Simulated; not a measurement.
# Li4Br4, a composed functional: a self-consistent calculation at fixed positions

Program: an electronic-structure code (development build), plane waves with its own PAW datasets. The cell is strained, with displaced atoms. It was generated, and needn't be a real material.

## Input

Lengths are in Å, energies in eV and positions fractional. Keys for the starting density, mixing and convergence are left out.

```yaml
crystal:
  lattice:
    - [-2.714465, 5.426509, 2.822345]
    - [2.564416, -2.71436, 5.496851]
    - [2.744998, 2.761805, -0.066568]
  atoms:
    - { symbol: Li, position: [0.986024, 0.00107, 0.982309] }
    - { symbol: Li, position: [0.999723, 0.486314, 0.508306] }
    - { symbol: Li, position: [0.473494, 0.736207, 0.778568] }
    - { symbol: Li, position: [0.506738, 0.222157, 0.218128] }
    - { symbol: Br, position: [0.250723, 0.350794, 0.84762] }
    - { symbol: Br, position: [0.227442, 0.889069, 0.393954] }
    - { symbol: Br, position: [0.750494, 0.123297, 0.65274] }
    - { symbol: Br, position: [0.764715, 0.649217, 0.125942] }
kpoints:
  mp_grid: { grid: [2, 2, 3], shift: [0, 0, 0] }
magnetization:
  spin_polarized: false
scf:
  occupations: { method: fermi_dirac }
hamiltonian:
  pseudopotentials: { kind: paw }
  xc:
    exchange: pbe
    correlation: pbe
    exx: { coeff: 0.432, omega: 0.311 }
basis:
  ecutwfc: 420
```

## Result

The hybrid ran on the mesh above. Its free energy and density were then corrected to a 3×3×5 mesh, by adding the change that a PBE run showed between the two meshes.

- Free energy: -11977.8393 eV per cell, -1497.2299 eV per atom (its zero depends on the PAW datasets)
- Valence electrons: 40
- k-points at the start of the run: 8
- Spin: not polarised

Electrons near each atom are the smooth valence density's integral over a sphere (radii in Å: Li 1.40, Br 1.40). The spheres may overlap, only waves up to 11 Å⁻¹ are summed, and the values aren't ionic charges.

| Atom | Electrons |
|---|---|
| Li 1 | 2.71 |
| Li 2 | 2.49 |
| Li 3 | 2.43 |
| Li 4 | 2.58 |
| Br 5 | 6.17 |
| Br 6 | 6.18 |
| Br 7 | 6.19 |
| Br 8 | 6.16 |

Long-wave Fourier components of the smooth valence density, as its integral over the cell times exp(-iG·r), in electrons:

| h k l | d, Å | Re | Im |
|---|---|---|---|
| 0 1 0 | 6.581 | 2.00 | -0.53 |
| 1 0 0 | 6.361 | 1.41 | -0.04 |
| 1 -1 0 | 4.919 | 1.06 | -0.66 |
| 1 1 0 | 4.292 | -0.74 | 0.62 |
| 0 0 1 | 3.736 | 0.47 | 1.60 |
| 1 0 1 | 3.708 | -0.20 | 1.23 |
| 1 -1 1 | 3.333 | -0.93 | 0.40 |
| 0 2 0 | 3.290 | -1.23 | -0.73 |
| 0 1 1 | 3.260 | 1.63 | -0.11 |
| 0 1 -1 | 3.238 | -5.79 | 0.33 |
| 2 0 0 | 3.181 | -5.41 | 0.55 |
| 1 1 1 | 3.136 | -5.01 | 1.75 |
| 1 -2 0 | 3.099 | -4.76 | -1.49 |
| 2 -1 0 | 3.029 | -0.01 | -0.74 |

This state isn't known to be the ground state.
